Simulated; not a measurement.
# GdRh2Si2, r2SCAN: a self-consistent calculation at fixed positions

Program: an electronic-structure code (development build), plane waves with its own PAW datasets. The cell is a known structure type with other elements put in, at an estimated volume. It was generated, and needn't be a real material.

## Input

Lengths are in Å, energies in eV and positions fractional. Keys for the starting density, mixing and convergence are left out.

```yaml
crystal:
  lattice:
    - [0.0, 4.15829195, 0.0]
    - [4.15829195, 0.0, 0.0]
    - [2.07914648, 2.07914648, -5.19931802]
  atoms:
    - { symbol: Gd, position: [0.0, 0.0, 0.0] }
    - { symbol: Rh, position: [0.75, 0.25, 0.5] }
    - { symbol: Rh, position: [0.25, 0.75, 0.5] }
    - { symbol: Si, position: [0.383, 0.383, 0.234] }
    - { symbol: Si, position: [0.617, 0.617, 0.766] }
kpoints:
  mp_grid: { grid: [5, 5, 4], shift: [0.5, 0.5, 0.0] }
magnetization:
  spin_polarized: true
scf:
  occupations: { method: cold, width: 0.0117 }
hamiltonian:
  pseudopotentials: { kind: paw }
  xc: r2scan
basis:
  ecutwfc: 500
```

## Result

- Free energy: -23460.2372 eV per cell, -4692.0474 eV per atom (its zero depends on the PAW datasets)
- Energy extrapolated to zero smearing: -23460.2372 eV per cell
- Valence electrons: 60
- k-points at the start of the run: 33
- Spin: collinear
- Total spin moment of the cell: about 7.3 μB

Electrons near each atom are the smooth valence density's integral over a sphere (radii in Å: Gd 1.40, Rh 1.40, Si 1.40). The spheres may overlap, only waves up to 11 Å⁻¹ are summed, and the values aren't ionic charges. The spin moments are the program's own, from other spheres that don't overlap.

| Atom | Electrons | Spin moment, μB |
|---|---|---|
| Gd 1 | 15.59 | 7.10 |
| Rh 2 | 16.35 | 0.02 |
| Rh 3 | 16.35 | 0.02 |
| Si 4 | 3.60 | -0.01 |
| Si 5 | 3.60 | -0.01 |

Long-wave Fourier components of the smooth valence density, as its integral over the cell times exp(-iG·r), in electrons:

| h k l | d, Å | Re | Im |
|---|---|---|---|
| 0 0 1 | 5.199 | -13.9 | 0.00 |
| 0 1 0 | 3.861 | 9.71 | 0.00 |
| 0 1 1 | 3.861 | 9.71 | 0.00 |
| 1 0 0 | 3.861 | 9.71 | 0.00 |
| 1 0 1 | 3.861 | 9.71 | 0.00 |
| 1 1 1 | 2.940 | -8.96 | 0.00 |
| 1 -1 0 | 2.940 | -8.98 | 0.00 |
| 0 1 2 | 2.663 | 10.1 | 0.00 |
| 0 1 -1 | 2.663 | 10.1 | 0.00 |
| 1 0 2 | 2.663 | 10.1 | 0.00 |
| 1 0 -1 | 2.663 | 10.1 | 0.00 |
| 0 0 2 | 2.600 | 26.4 | 0.00 |
| 1 1 0 | 2.559 | 27.3 | 0.00 |
| 1 1 2 | 2.559 | 27.3 | 0.00 |

This state isn't known to be the ground state.
